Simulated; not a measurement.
# CsF6Sb, PBE: a self-consistent calculation at fixed positions

Program: an electronic-structure code (development build), plane waves with its own PAW datasets. The cell is a crystal's, with a point defect. It was generated, and needn't be a real material. It carries a charge of -2 e.

## Input

Lengths are in Å, energies in eV and positions fractional. Keys for the starting density, mixing and convergence are left out.

```yaml
crystal:
  lattice:
    - [3.921155, 2.277106, 2.617793]
    - [-3.958319, 2.281771, 2.667264]
    - [-0.014541, -4.533477, 2.621482]
  atoms:
    - { symbol: Cs, position: [0.505156, 0.515035, 0.492802] }
    - { symbol: F, position: [0.991977, 0.004203, 0.985701] }
    - { symbol: F, position: [0.198897, 0.285414, 0.908587] }
    - { symbol: F, position: [0.917011, 0.195063, 0.286068] }
    - { symbol: F, position: [0.286184, 0.910235, 0.196978] }
    - { symbol: F, position: [0.796639, 0.694942, 0.073863] }
    - { symbol: F, position: [0.06707, 0.809522, 0.71487] }
    - { symbol: Sb, position: [0.733157, 0.082571, 0.80549] }
kpoints:
  mp_grid: { grid: [4, 4, 4], shift: [0.5, 0.5, 0.0] }
magnetization:
  spin_polarized: false
scf:
  occupations: { method: fermi_dirac }
  lower_state_search: "off"
hamiltonian:
  pseudopotentials: { kind: paw }
  xc: pbe
total_charge: -2
basis:
  ecutwfc: 420
```

## Result

- Free energy: -16985.4788 eV per cell, -2123.1848 eV per atom (its zero depends on the PAW datasets)
- Energy extrapolated to zero smearing: -16985.4437 eV per cell
- Valence electrons: 68
- k-points at the start of the run: 32
- Spin: not polarised

Electrons near each atom are the smooth valence density's integral over a sphere (radii in Å: Cs 1.40, F 0.96, Sb 1.40). The spheres may overlap, only waves up to 11 Å⁻¹ are summed, and the values aren't ionic charges.

| Atom | Electrons |
|---|---|
| Cs 1 | 6.79 |
| F 2 | 7.00 |
| F 3 | 6.69 |
| F 4 | 6.66 |
| F 5 | 6.66 |
| F 6 | 6.66 |
| F 7 | 6.69 |
| Sb 8 | 13.75 |

Long-wave Fourier components of the smooth valence density, as the integral over the cell of the density times exp(-iG·r), in electrons:

| h k l | d, Å | Re | Im |
|---|---|---|---|
| 0 1 0 | 5.203 | 17.3 | -2.21 |
| 0 0 1 | 5.145 | 15.1 | 5.80 |
| 1 0 0 | 5.143 | 13.4 | 6.46 |
| 1 -1 0 | 3.939 | 8.75 | 4.22 |
| 0 1 -1 | 3.937 | 8.46 | -5.68 |
| 1 0 -1 | 3.933 | 14.6 | 0.40 |
| 0 1 1 | 3.432 | 12.5 | 3.25 |
| 1 1 0 | 3.429 | 12.1 | 2.34 |
| 1 0 1 | 3.400 | 5.65 | 3.19 |
| 1 -1 -1 | 3.139 | 10.4 | 0.42 |
| 1 1 -1 | 3.136 | 12.7 | -0.36 |
| 1 -1 1 | 3.117 | 4.76 | 1.45 |
| 1 1 1 | 2.635 | -24.2 | 1.59 |
| 0 2 0 | 2.601 | -2.87 | -3.68 |

This state isn't known to be the ground state.
